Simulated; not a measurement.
# Li2Co2P8, a composed functional +U: a self-consistent calculation at fixed positions

Program: an electronic-structure code (development build), plane waves with its own PAW datasets. The cell is a known structure type with other elements put in, at an estimated volume. It was generated, and needn't be a real material.

## Input

Lengths are in Å, energies in eV and positions fractional. Keys for the starting density, mixing and convergence are left out.

```yaml
crystal:
  lattice:
    - [6.048328, 0.0, 0.0]
    - [0.0, 5.177366, 0.0]
    - [-2.518545, 0.0, 5.625811]
  atoms:
    - { symbol: Li, position: [0.5, 0.5, 0.0] }
    - { symbol: Li, position: [0.5, 0.0, 0.5] }
    - { symbol: Co, position: [0.0, 0.0, 0.0] }
    - { symbol: Co, position: [0.0, 0.5, 0.5] }
    - { symbol: P, position: [0.8532, 0.7948, 0.6684] }
    - { symbol: P, position: [0.1468, 0.2948, 0.8316] }
    - { symbol: P, position: [0.1468, 0.2052, 0.3316] }
    - { symbol: P, position: [0.8532, 0.7052, 0.1684] }
    - { symbol: P, position: [0.3246, 0.6853, 0.6213] }
    - { symbol: P, position: [0.6754, 0.1853, 0.8787] }
    - { symbol: P, position: [0.6754, 0.3147, 0.3787] }
    - { symbol: P, position: [0.3246, 0.8147, 0.1213] }
kpoints:
  mp_grid: { grid: [3, 4, 3], shift: [0.5, 0.0, 0.0] }
magnetization:
  spin_polarized: false
scf:
  occupations: { method: gaussian, width: 0.0478 }
  lower_state_search: "off"
hamiltonian:
  pseudopotentials: { kind: paw }
  xc:
    exchange: { pbe: { weight: 1.0, kappa: 0.9, mu: 0.1598 } }
    correlation: lda
  hubbard:
    projectors: all-electron-ortho-atomic
    sites: [{ species: Co, l: d, u_eff: 6.86 }]
basis:
  ecutwfc: 420
```

## Result

- Free energy: -16744.9691 eV per cell, -1395.4141 eV per atom (its zero depends on the PAW datasets)
- Energy extrapolated to zero smearing: -16744.9650 eV per cell
- Valence electrons: 80
- k-points at the start of the run: 15
- Spin: not polarised

Electrons near each atom are the smooth valence density's integral over a sphere (radii in Å: Li 1.40, Co 1.39, P 1.39). The spheres may overlap, only waves up to 11 Å⁻¹ are summed, and the values aren't ionic charges.

| Atom | Electrons |
|---|---|
| Li 1 | 3.96 |
| Li 2 | 3.96 |
| Co 3 | 18.29 |
| Co 4 | 18.29 |
| P 5 | 4.53 |
| P 6 | 4.53 |
| P 7 | 4.53 |
| P 8 | 4.53 |
| P 9 | 4.53 |
| P 10 | 4.53 |
| P 11 | 4.53 |
| P 12 | 4.53 |

Eigenvalues of the Hubbard occupation matrices (for one spin):

- Co 3 3d: 0.67 0.69 0.90 0.91 0.92
- Co 4 3d: 0.67 0.69 0.90 0.91 0.92

Long-wave Fourier components of the smooth valence density, as its integral over the cell times exp(-iG·r), in electrons:

| h k l | d, Å | Re | Im |
|---|---|---|---|
| 1 0 0 | 5.520 | 28.0 | 0.00 |
| 0 1 1 | 3.810 | 25.3 | 0.00 |
| 0 1 -1 | 3.810 | 25.3 | 0.00 |
| 1 1 0 | 3.776 | 0.58 | 0.00 |
| 1 -1 0 | 3.776 | -0.58 | 0.00 |
| 1 1 -1 | 3.642 | 34.4 | 0.00 |
| 1 -1 -1 | 3.642 | 34.4 | 0.00 |
| 1 0 -2 | 3.063 | 21.0 | 0.00 |
| 0 0 2 | 2.813 | 25.7 | 0.00 |
| 1 1 1 | 2.795 | 24.6 | 0.00 |
| 1 -1 1 | 2.795 | 24.6 | 0.00 |
| 2 0 0 | 2.760 | 23.2 | 0.00 |
| 1 1 -2 | 2.636 | 1.77 | 0.00 |
| 1 -1 -2 | 2.636 | -1.77 | 0.00 |

This state isn't known to be the ground state.
